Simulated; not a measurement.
# Li2Tm2, PBE: a self-consistent calculation at fixed positions

Program: an electronic-structure code (development build), plane waves with its own PAW datasets. The cell is a known structure type with other elements put in, at an estimated volume. It was generated, and needn't be a real material.

## Input

Lengths are in Å, energies in eV and positions fractional. Keys for the starting density, mixing and convergence are left out.

```yaml
crystal:
  lattice:
    - [0.0, 2.71542921, 2.71542921]
    - [5.43085843, 0.0, 5.43085843]
    - [2.71542921, 2.71542921, 0.0]
  atoms:
    - { symbol: Li, position: [0.5, 0.25, 0.5] }
    - { symbol: Li, position: [0.5, 0.75, 0.5] }
    - { symbol: Tm, position: [0.0, 0.0, 0.0], spin: 2, spin_axis: [0.70711, 0.70711, 0.0] }
    - { symbol: Tm, position: [0.0, 0.5, 0.0], spin: 2, spin_axis: [0.70711, 0.70711, 0.0] }
kpoints:
  mp_grid: { grid: [6, 3, 6], shift: [0.0, 0.5, 0.0] }
magnetization:
  noncollinear: true
  spin_orbit: false
scf:
  occupations: { method: fermi_dirac, width: 0.0374 }
hamiltonian:
  pseudopotentials: { kind: paw }
  xc: pbe
basis:
  ecutwfc: 420
```

## Result

- Free energy: -26229.5165 eV per cell, -6557.3791 eV per atom (its zero depends on the PAW datasets)
- Energy extrapolated to zero smearing: -26229.4885 eV per cell
- Valence electrons: 52
- k-points at the start of the run: 108 (the crystal's symmetry wasn't imposed)
- Spin: spinor wavefunctions
- Total spin moment of the cell: about (0.1, 0.1, 0.0) μB

Electrons near each atom are the smooth valence density's integral over a sphere (radii in Å: Li 1.40, Tm 1.40). The spheres may overlap, only waves up to 11 Å⁻¹ are summed, and the values aren't ionic charges. The spin moments are the program's own, under a smooth weight round each atom that overlaps its neighbours', so an atom can show some of a neighbour's spin and they needn't add up to the total.

| Atom | Electrons | Spin moment (x, y, z), μB |
|---|---|---|
| Li 1 | 3.07 | -0.17, -0.17, 0.00 |
| Li 2 | 3.07 | -0.17, -0.17, 0.00 |
| Tm 3 | 20.94 | 0.70, 0.70, 0.00 |
| Tm 4 | 20.94 | 0.70, 0.70, 0.00 |

Long-wave Fourier components of the smooth valence density, as its integral over the cell times exp(-iG·r), in electrons:

| h k l | d, Å | Re | Im |
|---|---|---|---|
| 0 2 0 | 3.135 | 28.5 | 0.00 |
| 1 2 1 | 3.135 | 28.5 | 0.00 |
| 0 0 1 | 3.135 | 28.5 | 0.00 |
| 1 0 0 | 3.135 | 28.5 | 0.00 |
| 0 2 1 | 2.715 | 33.0 | 0.00 |
| 1 2 0 | 2.715 | 33.0 | 0.00 |
| 1 0 1 | 2.715 | 33.0 | 0.00 |
| 1 4 1 | 1.920 | 25.3 | 0.00 |
| 0 2 -1 | 1.920 | 25.3 | 0.00 |
| 1 -2 0 | 1.920 | 25.3 | 0.00 |
| 1 0 -1 | 1.920 | 25.3 | 0.00 |
| 1 2 2 | 1.920 | 25.3 | 0.00 |
| 2 2 1 | 1.920 | 25.3 | 0.00 |
| 0 4 1 | 1.637 | 15.9 | 0.00 |

This state isn't known to be the ground state. An open f shell has many self-consistent states, and a run often ends in a higher one.
